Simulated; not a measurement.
# Cs2CdCl4, a composed functional: a self-consistent calculation at fixed positions

Program: an electronic-structure code (development build), plane waves with its own PAW datasets. The cell matches entry 2310671 of the Crystallography Open Database, at 1.042 times its volume per atom.

## Input

Lengths are in Å, energies in eV and positions fractional. Keys for the starting density, mixing and convergence are left out.

```yaml
crystal:
  lattice:
    - [-2.66585603, 2.66585603, 8.55506649]
    - [2.66585603, -2.66585603, 8.55506649]
    - [2.66585603, 2.66585603, -8.55506649]
  atoms:
    - { symbol: Cs, position: [0.357, 0.357, 0.0] }
    - { symbol: Cs, position: [0.643, 0.643, 0.0] }
    - { symbol: Cd, position: [0.0, 0.0, 0.0] }
    - { symbol: Cl, position: [0.149, 0.149, 0.0] }
    - { symbol: Cl, position: [0.851, 0.851, 0.0] }
    - { symbol: Cl, position: [0.5, 0.0, 0.5] }
    - { symbol: Cl, position: [0.0, 0.5, 0.5] }
kpoints:
  mp_grid: { grid: [4, 4, 5], shift: [0.0, 0.0, 0.0] }
magnetization:
  spin_polarized: false
scf:
  occupations: { method: fermi_dirac }
  lower_state_search: "off"
hamiltonian:
  pseudopotentials: { kind: paw }
  xc: { exchange: { slater: 0.5, pbe: 0.5 }, correlation: pbe }
basis:
  ecutwfc: 420
```

## Result

- Free energy: -23493.1780 eV per cell, -3356.1683 eV per atom (its zero depends on the PAW datasets)
- Energy extrapolated to zero smearing: -23493.1780 eV per cell
- Valence electrons: 66
- k-points at the start of the run: 27
- Spin: not polarised

Electrons near each atom are the smooth valence density's integral over a sphere (radii in Å: Cs 1.40, Cd 1.40, Cl 1.28). The spheres may overlap, only waves up to 11 Å⁻¹ are summed, and the values aren't ionic charges.

| Atom | Electrons |
|---|---|
| Cs 1 | 6.66 |
| Cs 2 | 6.66 |
| Cd 3 | 18.62 |
| Cl 4 | 6.17 |
| Cl 5 | 6.17 |
| Cl 6 | 6.18 |
| Cl 7 | 6.18 |

Long-wave Fourier components of the smooth valence density, as its integral over the cell times exp(-iG·r), in electrons:

| h k l | d, Å | Re | Im |
|---|---|---|---|
| 1 1 -1 | 8.555 | 24.6 | 0.00 |
| 0 1 0 | 5.090 | 16.3 | 0.00 |
| 0 1 -1 | 5.090 | 16.3 | 0.00 |
| 1 0 0 | 5.090 | 16.3 | 0.00 |
| 1 0 -1 | 5.090 | 16.3 | 0.00 |
| 2 2 -2 | 4.277 | 8.59 | 0.00 |
| 1 2 -2 | 3.895 | 14.6 | 0.00 |
| 1 2 -1 | 3.895 | 14.6 | 0.00 |
| 2 1 -2 | 3.895 | 14.6 | 0.00 |
| 2 1 -1 | 3.895 | 14.6 | 0.00 |
| 0 0 1 | 3.770 | 23.9 | 0.00 |
| 1 -1 0 | 3.770 | 23.9 | 0.00 |
| 0 2 -1 | 3.450 | 1.90 | 0.00 |
| 1 1 0 | 3.450 | 1.90 | 0.00 |

This state isn't known to be the ground state.
